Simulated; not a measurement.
# C2TlK, HSE06 with spin-orbit coupling: a self-consistent calculation at fixed positions

Program: an electronic-structure code (development build), plane waves with its own PAW datasets. The cell is a known structure type with other elements put in, at an estimated volume. It was generated, and needn't be a real material.

## Input

Lengths are in Å, energies in eV and positions fractional. Keys for the starting density, mixing and convergence are left out.

```yaml
crystal:
  lattice:
    - [4.616961, 0.0, 0.0]
    - [0.0, 4.616961, 0.0]
    - [0.0, 0.0, 5.08971]
  atoms:
    - { symbol: C, position: [0.0, 0.0, 0.378] }
    - { symbol: C, position: [0.0, 0.0, 0.622] }
    - { symbol: Tl, position: [0.0, 0.0, 0.0] }
    - { symbol: K, position: [0.5, 0.5, 0.5] }
kpoints:
  mp_grid: { grid: [2, 2, 2], shift: [0, 0, 0] }
magnetization:
  noncollinear: true
  spin_orbit: true
scf:
  occupations: { method: fermi_dirac, width: 0.0173 }
hamiltonian:
  pseudopotentials: { kind: paw_fr }
  xc: hse06
basis:
  ecutwfc: 420
```

## Result

The hybrid ran on the mesh above. Its free energy and density were then corrected to a 4×4×4 mesh, by adding the change that a PBE run showed between the two meshes.

- Free energy: -13492.9539 eV per cell, -3373.2385 eV per atom (its zero depends on the PAW datasets)
- Valence electrons: 30
- k-points at the start of the run: 6
- Spin: spinor wavefunctions, with every site's spin moment under 0.01 μB

Electrons near each atom are the smooth valence density's integral over a sphere (radii in Å: C 1.06, Tl 1.40, K 1.40). The spheres may overlap, only waves up to 11 Å⁻¹ are summed, and the values aren't ionic charges.

| Atom | Electrons |
|---|---|
| C 1 | 4.40 |
| C 2 | 4.40 |
| Tl 3 | 11.81 |
| K 4 | 7.80 |

Long-wave Fourier components of the smooth valence density, as its integral over the cell times exp(-iG·r), in electrons:

| h k l | d, Å | Re | Im |
|---|---|---|---|
| 0 0 1 | 5.090 | -1.64 | 0.00 |
| 0 1 0 | 4.617 | 9.36 | 0.00 |
| 1 0 0 | 4.617 | 9.36 | 0.00 |
| 0 1 1 | 3.420 | 9.53 | 0.00 |
| 0 1 -1 | 3.420 | 9.53 | 0.00 |
| 1 0 1 | 3.420 | 9.53 | 0.00 |
| 1 0 -1 | 3.420 | 9.53 | 0.00 |
| 1 1 0 | 3.265 | 17.9 | 0.00 |
| 1 -1 0 | 3.265 | 17.9 | 0.00 |
| 1 1 1 | 2.748 | -1.53 | 0.00 |
| 1 1 -1 | 2.748 | -1.53 | 0.00 |
| 1 -1 1 | 2.748 | -1.53 | 0.00 |
| 1 -1 -1 | 2.748 | -1.53 | 0.00 |
| 0 0 2 | 2.545 | 10.1 | 0.00 |

This state isn't known to be the ground state.
